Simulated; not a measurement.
# As2Li2O6, PBE: a self-consistent calculation at fixed positions

Program: an electronic-structure code (development build), plane waves with its own PAW datasets. The cell is strained, with displaced atoms. It was generated, and needn't be a real material.

## Input

Lengths are in Å, energies in eV and positions fractional. Keys for the starting density, mixing and convergence are left out.

```yaml
crystal:
  lattice:
    - [2.360972, 4.163471, 0.054765]
    - [-2.426754, 4.20145, 0.034919]
    - [0.041479, -2.737296, 4.640407]
  atoms:
    - { symbol: As, position: [0.354028, 0.352222, 0.032708] }
    - { symbol: As, position: [0.66701, 0.64906, 0.981432] }
    - { symbol: Li, position: [0.123277, 0.130364, 0.412826] }
    - { symbol: Li, position: [0.861696, 0.850744, 0.58203] }
    - { symbol: O, position: [0.300723, 0.547527, 0.784497] }
    - { symbol: O, position: [0.92721, 0.32142, 0.777845] }
    - { symbol: O, position: [0.549274, 0.928254, 0.762757] }
    - { symbol: O, position: [0.699142, 0.454646, 0.218271] }
    - { symbol: O, position: [0.059105, 0.695871, 0.219223] }
    - { symbol: O, position: [0.490099, 0.049641, 0.225071] }
kpoints:
  mp_grid: { grid: [5, 5, 4], shift: [0.5, 0.5, 0.5] }
magnetization:
  spin_polarized: false
scf:
  occupations: { method: fermi_dirac }
  lower_state_search: "off"
hamiltonian:
  pseudopotentials: { kind: paw }
  xc: pbe
basis:
  ecutwfc: 420
```

## Result

- Free energy: -13526.1075 eV per cell, -1352.6108 eV per atom (its zero depends on the PAW datasets)
- Energy extrapolated to zero smearing: -13526.1075 eV per cell
- Valence electrons: 72
- k-points at the start of the run: 50
- Spin: not polarised

Electrons near each atom are the smooth valence density's integral over a sphere (radii in Å: As 1.40, Li 1.40, O 0.95). The spheres may overlap, only waves up to 11 Å⁻¹ are summed, and the values aren't ionic charges.

| Atom | Electrons |
|---|---|
| As 1 | 16.33 |
| As 2 | 16.74 |
| Li 3 | 3.16 |
| Li 4 | 3.36 |
| O 5 | 5.84 |
| O 6 | 5.86 |
| O 7 | 5.75 |
| O 8 | 5.92 |
| O 9 | 5.87 |
| O 10 | 5.82 |

Long-wave Fourier components of the smooth valence density, as the integral over the cell of the density times exp(-iG·r), in electrons:

| h k l | d, Å | Re | Im |
|---|---|---|---|
| 0 0 1 | 4.669 | 25.3 | -0.98 |
| 0 1 0 | 4.012 | -15.0 | 1.18 |
| 1 1 -1 | 3.983 | -12.1 | 1.06 |
| 1 0 0 | 3.978 | -13.5 | 2.63 |
| 1 1 0 | 3.625 | -11.7 | 0.96 |
| 0 1 -1 | 3.586 | -14.6 | 0.32 |
| 1 0 -1 | 3.527 | -13.2 | 0.17 |
| 1 0 1 | 2.694 | -12.9 | 1.21 |
| 0 1 1 | 2.690 | -15.6 | -0.10 |
| 1 1 -2 | 2.656 | -11.7 | -1.35 |
| 1 2 -1 | 2.426 | 10.7 | 0.02 |
| 1 -1 0 | 2.394 | 8.50 | -0.41 |
| 2 1 -1 | 2.392 | 9.64 | -1.41 |
| 1 1 1 | 2.351 | -1.52 | 0.23 |

This state isn't known to be the ground state.
